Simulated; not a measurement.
# SrSb2Au4, PBE with spin-orbit coupling: a self-consistent calculation at fixed positions

Program: an electronic-structure code (development build), plane waves with its own PAW datasets. The cell is a known structure type with other elements put in, at an estimated volume. It was generated, and needn't be a real material.

## Input

Lengths are in Å, energies in eV and positions fractional. Keys for the starting density, mixing and convergence are left out.

```yaml
crystal:
  lattice:
    - [2.272257, 3.935659, 0.0]
    - [-2.272257, 3.935659, 0.0]
    - [0.0, -2.623773, 8.452525]
  atoms:
    - { symbol: Sr, position: [0.0, 0.0, 0.0] }
    - { symbol: Sb, position: [0.2474, 0.2474, 0.7422] }
    - { symbol: Sb, position: [0.7526, 0.7526, 0.2578] }
    - { symbol: Au, position: [0.1434, 0.1434, 0.4302] }
    - { symbol: Au, position: [0.8566, 0.8566, 0.5698] }
    - { symbol: Au, position: [0.4385, 0.4385, 0.3155] }
    - { symbol: Au, position: [0.5615, 0.5615, 0.6845] }
kpoints:
  mp_grid: { grid: [5, 5, 2], shift: [0.5, 0.5, 0.5] }
magnetization:
  noncollinear: true
  spin_orbit: true
scf:
  occupations: { method: fermi_dirac, width: 0.0946 }
hamiltonian:
  pseudopotentials: { kind: paw_fr }
  xc: pbe
basis:
  ecutwfc: 420
```

## Result

- Free energy: -69266.8635 eV per cell, -9895.2662 eV per atom (its zero depends on the PAW datasets)
- Energy extrapolated to zero smearing: -69266.8282 eV per cell
- Valence electrons: 116
- k-points at the start of the run: 15
- Spin: spinor wavefunctions, with every site's spin moment under 0.01 μB

Electrons near each atom are the smooth valence density's integral over a sphere (radii in Å: Sr 1.40, Sb 1.40, Au 1.40). The spheres may overlap, only waves up to 11 Å⁻¹ are summed, and the values aren't ionic charges.

| Atom | Electrons |
|---|---|
| Sr 1 | 8.02 |
| Sb 2 | 13.34 |
| Sb 3 | 13.34 |
| Au 4 | 18.01 |
| Au 5 | 18.01 |
| Au 6 | 18.03 |
| Au 7 | 18.03 |

Long-wave Fourier components of the smooth valence density, as its integral over the cell times exp(-iG·r), in electrons:

| h k l | d, Å | Re | Im |
|---|---|---|---|
| 0 0 1 | 8.453 | -39.0 | 0.00 |
| 0 0 2 | 4.226 | -17.1 | 0.00 |
| 0 1 0 | 3.889 | -2.36 | 0.00 |
| 1 1 -1 | 3.889 | -2.35 | 0.00 |
| 1 0 0 | 3.889 | -2.36 | 0.00 |
| 1 1 0 | 3.759 | -1.65 | 0.00 |
| 0 1 -1 | 3.759 | -1.67 | 0.00 |
| 1 0 -1 | 3.759 | -1.67 | 0.00 |
| 0 1 1 | 3.344 | 2.13 | 0.00 |
| 1 1 -2 | 3.344 | 2.13 | 0.00 |
| 1 0 1 | 3.344 | 2.13 | 0.00 |
| 0 1 -2 | 3.109 | 9.79 | 0.00 |
| 1 0 -2 | 3.109 | 9.79 | 0.00 |
| 1 1 1 | 3.109 | 9.81 | 0.00 |

This state isn't known to be the ground state.
